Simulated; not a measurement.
# N5P3, PBE: a self-consistent calculation at fixed positions

Program: an electronic-structure code (development build), plane waves with its own PAW datasets. The cell is strained, with displaced atoms. It was generated, and needn't be a real material.

## Input

Lengths are in Å, energies in eV and positions fractional. Keys for the starting density, mixing and convergence are left out.

```yaml
crystal:
  lattice:
    - [-0.006558, 2.554834, 0.005859]
    - [-0.000784, 0.009865, 4.288173]
    - [6.248417, 1.256333, -2.142303]
  atoms:
    - { symbol: "N", position: [0.115856, 0.966261, 0.789395] }
    - { symbol: "N", position: [0.886125, 0.183674, 0.206591] }
    - { symbol: "N", position: [0.513374, 0.517271, 0.003125] }
    - { symbol: P, position: [0.691301, 0.779484, 0.638542] }
    - { symbol: P, position: [0.321447, 0.134472, 0.363005] }
    - { symbol: P, position: [0.005688, 0.304507, 0.997987] }
    - { symbol: "N", position: [0.767034, 0.94555, 0.455284] }
    - { symbol: "N", position: [0.222392, 0.48383, 0.550566] }
kpoints:
  mp_grid: { grid: [7, 5, 3], shift: [0.0, 0.0, 0.5] }
magnetization:
  spin_polarized: false
scf:
  occupations: { method: gaussian, width: 0.0105 }
  lower_state_search: "off"
hamiltonian:
  pseudopotentials: { kind: paw }
  xc: pbe
basis:
  ecutwfc: 420
```

## Result

- Free energy: -4187.3285 eV per cell, -523.4161 eV per atom (its zero depends on the PAW datasets)
- Energy extrapolated to zero smearing: -4187.3285 eV per cell
- Valence electrons: 40
- k-points at the start of the run: 53
- Spin: not polarised

Electrons near each atom are the smooth valence density's integral over a sphere (radii in Å: N 1.02, P 1.39). The spheres may overlap, only waves up to 11 Å⁻¹ are summed, and the values aren't ionic charges.

| Atom | Electrons |
|---|---|
| N 1 | 5.64 |
| N 2 | 5.58 |
| N 3 | 5.48 |
| P 4 | 8.18 |
| P 5 | 8.06 |
| P 6 | 8.36 |
| N 7 | 5.58 |
| N 8 | 5.51 |

Long-wave Fourier components of the smooth valence density, as its integral over the cell times exp(-iG·r), in electrons:

| h k l | d, Å | Re | Im |
|---|---|---|---|
| 0 0 1 | 6.251 | -2.94 | 0.17 |
| 0 1 -1 | 4.057 | 2.45 | -3.14 |
| 0 1 0 | 4.056 | 2.58 | -3.30 |
| 0 0 2 | 3.126 | 4.49 | -0.48 |
| 0 1 -2 | 2.989 | -8.27 | -3.91 |
| 0 1 1 | 2.988 | -8.87 | -3.31 |
| 1 0 0 | 2.506 | 2.62 | 0.27 |
| 1 0 1 | 2.501 | 3.13 | 0.38 |
| 1 1 0 | 2.199 | 4.37 | 1.35 |
| 1 -1 1 | 2.190 | 4.67 | -1.80 |
| 1 0 -1 | 2.183 | -5.20 | 0.03 |
| 1 0 2 | 2.173 | -4.61 | 0.24 |
| 0 1 -3 | 2.160 | -6.99 | 5.56 |
| 0 1 2 | 2.160 | -6.71 | 5.32 |

This state isn't known to be the ground state.
